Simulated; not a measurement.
# Sb4Na4Ti4O2, PBE +U: a self-consistent calculation at fixed positions

Program: an electronic-structure code (development build), plane waves with its own PAW datasets. The cell matches entry 1521710 of the Crystallography Open Database, at 0.962 times its volume per atom.

## Input

Lengths are in Å, energies in eV and positions fractional. Keys for the starting density, mixing and convergence are left out.

```yaml
crystal:
  lattice:
    - [0.0, 4.09912319, 0.0]
    - [2.04956159, -2.04956159, 8.17234704]
    - [-4.09912319, 0.0, 16.34469408]
  atoms:
    - { symbol: Sb, position: [0.060745, 0.12149, 0.060745], spin: 0.0 }
    - { symbol: Sb, position: [0.560745, 0.12149, 0.560745], spin: 0.0 }
    - { symbol: Sb, position: [0.439255, 0.87851, 0.439255], spin: 0.0 }
    - { symbol: Sb, position: [0.939255, 0.87851, 0.939255], spin: 0.0 }
    - { symbol: Na, position: [0.1594, 0.3188, 0.1594], spin: 0.0 }
    - { symbol: Na, position: [0.6594, 0.3188, 0.6594], spin: 0.0 }
    - { symbol: Na, position: [0.3406, 0.6812, 0.3406], spin: 0.0 }
    - { symbol: Na, position: [0.8406, 0.6812, 0.8406], spin: 0.0 }
    - { symbol: Ti, position: [0.0, 0.0, 0.5], spin: 1.0 }
    - { symbol: Ti, position: [0.5, 0.0, 0.0], spin: 1.0 }
    - { symbol: Ti, position: [0.25, 0.5, 0.75], spin: 1.0 }
    - { symbol: Ti, position: [0.75, 0.5, 0.25], spin: 1.0 }
    - { symbol: O, position: [0.25, 0.5, 0.25], spin: 0.0 }
    - { symbol: O, position: [0.75, 0.5, 0.75], spin: 0.0 }
kpoints:
  mp_grid: { grid: [5, 5, 3], shift: [0.0, 0.0, 0.0] }
magnetization:
  spin_polarized: true
scf:
  occupations: { method: fermi_dirac }
  lower_state_search: full
hamiltonian:
  pseudopotentials: { kind: paw }
  xc: pbe
  hubbard:
    projectors: all-electron-ortho-atomic
    sites:
      - { species: Ti, l: d, u_eff: 4.75 }
      - { species: O, l: p, u_eff: 2.84 }
total_charge: -1
basis:
  ecutwfc: 420
```

## Result

- Free energy: -43000.3540 eV per cell, -3071.4539 eV per atom (its zero depends on the PAW datasets)
- Energy extrapolated to zero smearing: -43000.3204 eV per cell
- Valence electrons: 157
- k-points at the start of the run: 38 (the crystal's symmetry wasn't imposed)
- Spin: collinear
- Total spin moment of the cell: about 1.7 μB

Electrons near each atom are the smooth valence density's integral over a sphere (radii in Å: Sb 1.40, Na 1.40, Ti 1.40, O 0.95). The spheres may overlap, only waves up to 11 Å⁻¹ are summed, and the values aren't ionic charges. The spin moments are the program's own, from other spheres that don't overlap.

| Atom | Electrons | Spin moment, μB |
|---|---|---|
| Sb 1 | 13.41 | -0.01 |
| Sb 2 | 13.41 | -0.06 |
| Sb 3 | 13.41 | -0.06 |
| Sb 4 | 13.41 | -0.01 |
| Na 5 | 8.35 | -0.01 |
| Na 6 | 8.35 | 0.00 |
| Na 7 | 8.35 | 0.00 |
| Na 8 | 8.35 | -0.01 |
| Ti 9 | 11.17 | 0.99 |
| Ti 10 | 11.21 | -1.10 |
| Ti 11 | 11.11 | 0.73 |
| Ti 12 | 11.11 | 0.73 |
| O 13 | 5.86 | -0.03 |
| O 14 | 5.86 | -0.03 |

Long-wave Fourier components of the smooth valence density, as its integral over the cell times exp(-iG·r), in electrons:

| h k l | d, Å | Re | Im |
|---|---|---|---|
| 0 1 2 | 8.172 | 36.1 | 0.00 |
| 0 0 1 | 7.952 | 0.05 | 0.00 |
| 0 1 1 | 6.551 | 0.03 | 0.00 |
| 0 2 4 | 4.086 | -3.23 | 0.00 |
| 0 2 3 | 4.058 | 0.03 | 0.00 |
| 1 0 1 | 3.976 | 9.12 | 0.00 |
| 1 -1 -1 | 3.976 | 9.12 | 0.00 |
| 0 0 2 | 3.976 | 9.33 | 0.00 |
| 0 1 0 | 3.976 | 9.33 | 0.00 |
| 1 -1 -2 | 3.475 | -0.03 | 0.00 |
| 1 0 2 | 3.475 | -0.03 | 0.00 |
| 0 2 5 | 3.321 | 0.07 | 0.00 |
| 1 1 3 | 3.276 | -8.27 | 0.00 |
| 1 -2 -3 | 3.276 | -8.27 | 0.00 |

This state isn't known to be the ground state.
